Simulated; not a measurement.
# GdPd2Al3, PBE: a self-consistent calculation at fixed positions

Program: an electronic-structure code (development build), plane waves with its own PAW datasets. The cell is strained, with displaced atoms. It was generated, and needn't be a real material.

## Input

Lengths are in Å, energies in eV and positions fractional. Keys for the starting density, mixing and convergence are left out.

```yaml
crystal:
  lattice:
    - [5.342322, 0.00096, -0.000172]
    - [-2.670329, 4.626156, -0.000297]
    - [-0.000133, -0.000344, 4.15486]
  atoms:
    - { symbol: Gd, position: [4.0e-05, 0.003487, 0.997186], spin: -0.35 }
    - { symbol: Pd, position: [0.317535, 0.642771, 0.00444], spin: 0.0 }
    - { symbol: Pd, position: [0.663356, 0.333672, 0.00103], spin: 0.0 }
    - { symbol: Al, position: [0.49818, 0.993602, 0.496473] }
    - { symbol: Al, position: [0.50493, 0.511706, 0.498014] }
    - { symbol: Al, position: [0.99477, 0.481904, 0.488021] }
kpoints:
  mp_grid: { grid: [4, 4, 4], shift: [0.0, 0.0, 0.0] }
magnetization:
  spin_polarized: true
scf:
  occupations: { method: gaussian, width: 0.0843 }
  lower_state_search: "off"
hamiltonian:
  pseudopotentials: { kind: paw }
  xc: pbe
basis:
  ecutwfc: 420
```

## Result

- Free energy: -24895.1966 eV per cell, -4149.1994 eV per atom (its zero depends on the PAW datasets)
- Valence electrons: 63
- Spin: collinear
- Total spin moment of the cell: about -7.2 μB

Electrons near each atom are the smooth valence density's integral over a sphere (radii in Å: Gd 1.40, Pd 1.40, Al 1.40). The spheres may overlap, only waves up to 11 Å⁻¹ are summed, and the values aren't ionic charges. The spin moments are the program's own, from other spheres that don't overlap.

| Atom | Electrons | Spin moment, μB |
|---|---|---|
| Gd 1 | 15.72 | -6.99 |
| Pd 2 | 17.57 | 0.00 |
| Pd 3 | 17.55 | 0.00 |
| Al 4 | 2.36 | 0.00 |
| Al 5 | 2.43 | 0.00 |
| Al 6 | 2.43 | 0.00 |

Long-wave Fourier components of the smooth valence density, as its integral over the cell times exp(-iG·r), in electrons:

| h k l | d, Å | Re | Im |
|---|---|---|---|
| 1 0 0 | 4.627 | -1.54 | -0.74 |
| 0 1 0 | 4.627 | -4.46 | -1.55 |
| 1 -1 0 | 4.626 | -1.63 | 0.75 |
| 0 0 1 | 4.155 | 37.6 | -0.41 |
| 1 0 -1 | 3.092 | 0.40 | -1.05 |
| 0 1 -1 | 3.092 | -2.38 | -1.73 |
| 1 0 1 | 3.091 | -0.08 | -0.36 |
| 1 -1 1 | 3.091 | 0.32 | 0.71 |
| 0 1 1 | 3.091 | -2.00 | -0.76 |
| 1 -1 -1 | 3.091 | -0.15 | -0.16 |
| 1 1 0 | 2.672 | 29.7 | 2.52 |
| 2 -1 0 | 2.671 | 30.0 | 1.16 |
| 1 -2 0 | 2.671 | 29.8 | -1.51 |
| 2 0 0 | 2.314 | -2.13 | -1.22 |

This state isn't known to be the ground state.
